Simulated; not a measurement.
# Be8Tl15, a composed functional: a self-consistent calculation at fixed positions

Program: an electronic-structure code (development build), plane waves with its own PAW datasets. The cell is a crystal's, with a point defect. It was generated, and needn't be a real material.

## Input

Lengths are in Å, energies in eV and positions fractional. Keys for the starting density, mixing and convergence are left out.

```yaml
crystal:
  lattice:
    - [-7.892704, -0.006344, -0.011417]
    - [0.011417, 0.022839, 7.943834]
    - [3.958404, 7.944702, 4.000465]
  atoms:
    - { symbol: Be, position: [0.987543, 0.012385, 0.986298] }
    - { symbol: Be, position: [0.495379, 0.484962, 0.009235] }
    - { symbol: Be, position: [0.752898, 0.759039, 0.506758] }
    - { symbol: Be, position: [0.253814, 0.263555, 0.488939] }
    - { symbol: Be, position: [0.867116, 0.145575, 0.249981] }
    - { symbol: Be, position: [0.378696, 0.619848, 0.262655] }
    - { symbol: Be, position: [0.64327, 0.868273, 0.775861] }
    - { symbol: Be, position: [0.139684, 0.361519, 0.775757] }
    - { symbol: Tl, position: [0.192982, 0.830003, 0.628964] }
    - { symbol: Tl, position: [0.952232, 0.527059, 0.125488] }
    - { symbol: Tl, position: [0.432128, 0.057475, 0.127983] }
    - { symbol: Tl, position: [0.809112, 0.401922, 0.8877] }
    - { symbol: Tl, position: [0.322699, 0.934011, 0.878663] }
    - { symbol: Tl, position: [0.559671, 0.185474, 0.389696] }
    - { symbol: Tl, position: [0.089722, 0.664226, 0.383835] }
    - { symbol: Tl, position: [0.800544, 0.435346, 0.374743] }
    - { symbol: Tl, position: [0.324705, 0.952572, 0.374282] }
    - { symbol: Tl, position: [0.54353, 0.197995, 0.86715] }
    - { symbol: Tl, position: [0.049979, 0.695725, 0.86355] }
    - { symbol: Tl, position: [0.91197, 0.055489, 0.633001] }
    - { symbol: Tl, position: [0.429809, 0.556042, 0.632838] }
    - { symbol: Tl, position: [0.673511, 0.797516, 0.117743] }
    - { symbol: Tl, position: [0.186509, 0.30138, 0.128165] }
kpoints:
  mp_grid: { grid: [3, 3, 3], shift: [0.0, 0.5, 0.0] }
magnetization:
  spin_polarized: false
scf:
  occupations: { method: fermi_dirac, width: 0.0766 }
  lower_state_search: "off"
hamiltonian:
  pseudopotentials: { kind: paw }
  xc: { exchange: r2scan, correlation: pbe }
basis:
  ecutwfc: 500
```

## Result

- Free energy: -172565.9225 eV per cell, -7502.8662 eV per atom (its zero depends on the PAW datasets)
- Energy extrapolated to zero smearing: -172565.8360 eV per cell
- Valence electrons: 211
- k-points at the start of the run: 14
- Spin: not polarised

Electrons near each atom are the smooth valence density's integral over a sphere (radii in Å: Be 1.31, Tl 1.40). The spheres may overlap, only waves up to 11 Å⁻¹ are summed, and the values aren't ionic charges.

| Atom | Electrons |
|---|---|
| Be 1 | 1.17 |
| Be 2 | 1.20 |
| Be 3 | 1.15 |
| Be 4 | 1.20 |
| Be 5 | 1.20 |
| Be 6 | 1.18 |
| Be 7 | 1.20 |
| Be 8 | 1.18 |
| Tl 9 | 11.52 |
| Tl 10 | 11.59 |
| Tl 11 | 11.57 |
| Tl 12 | 11.53 |
| Tl 13 | 11.60 |
| Tl 14 | 11.57 |
| Tl 15 | 11.48 |
| Tl 16 | 11.46 |
| Tl 17 | 11.62 |
| Tl 18 | 11.57 |
| Tl 19 | 11.55 |
| Tl 20 | 11.52 |
| Tl 21 | 11.53 |
| Tl 22 | 11.51 |
| Tl 23 | 11.66 |

Long-wave Fourier components of the smooth valence density, as its integral over the cell times exp(-iG·r), in electrons:

| h k l | d, Å | Re | Im |
|---|---|---|---|
| 0 0 1 | 7.930 | 8.38 | -5.93 |
| 0 1 1 | 7.119 | -12.7 | -1.66 |
| 0 1 0 | 7.086 | 4.51 | 3.63 |
| 1 0 -1 | 7.071 | -5.86 | 3.70 |
| 1 0 0 | 7.062 | -0.58 | -12.4 |
| 1 -1 -1 | 5.607 | -0.90 | -11.3 |
| 1 1 0 | 5.591 | -10.3 | -2.30 |
| 1 -1 -2 | 4.589 | -58.8 | 54.4 |
| 1 1 1 | 4.576 | -47.9 | 38.5 |
| 1 -1 0 | 4.567 | -45.4 | -38.8 |
| 1 1 -1 | 4.563 | -34.0 | -51.5 |
| 0 1 2 | 4.413 | 9.15 | -4.51 |
| 1 0 -2 | 4.396 | 6.68 | 8.11 |
| 0 1 -1 | 4.389 | 5.19 | -12.4 |

This state isn't known to be the ground state.
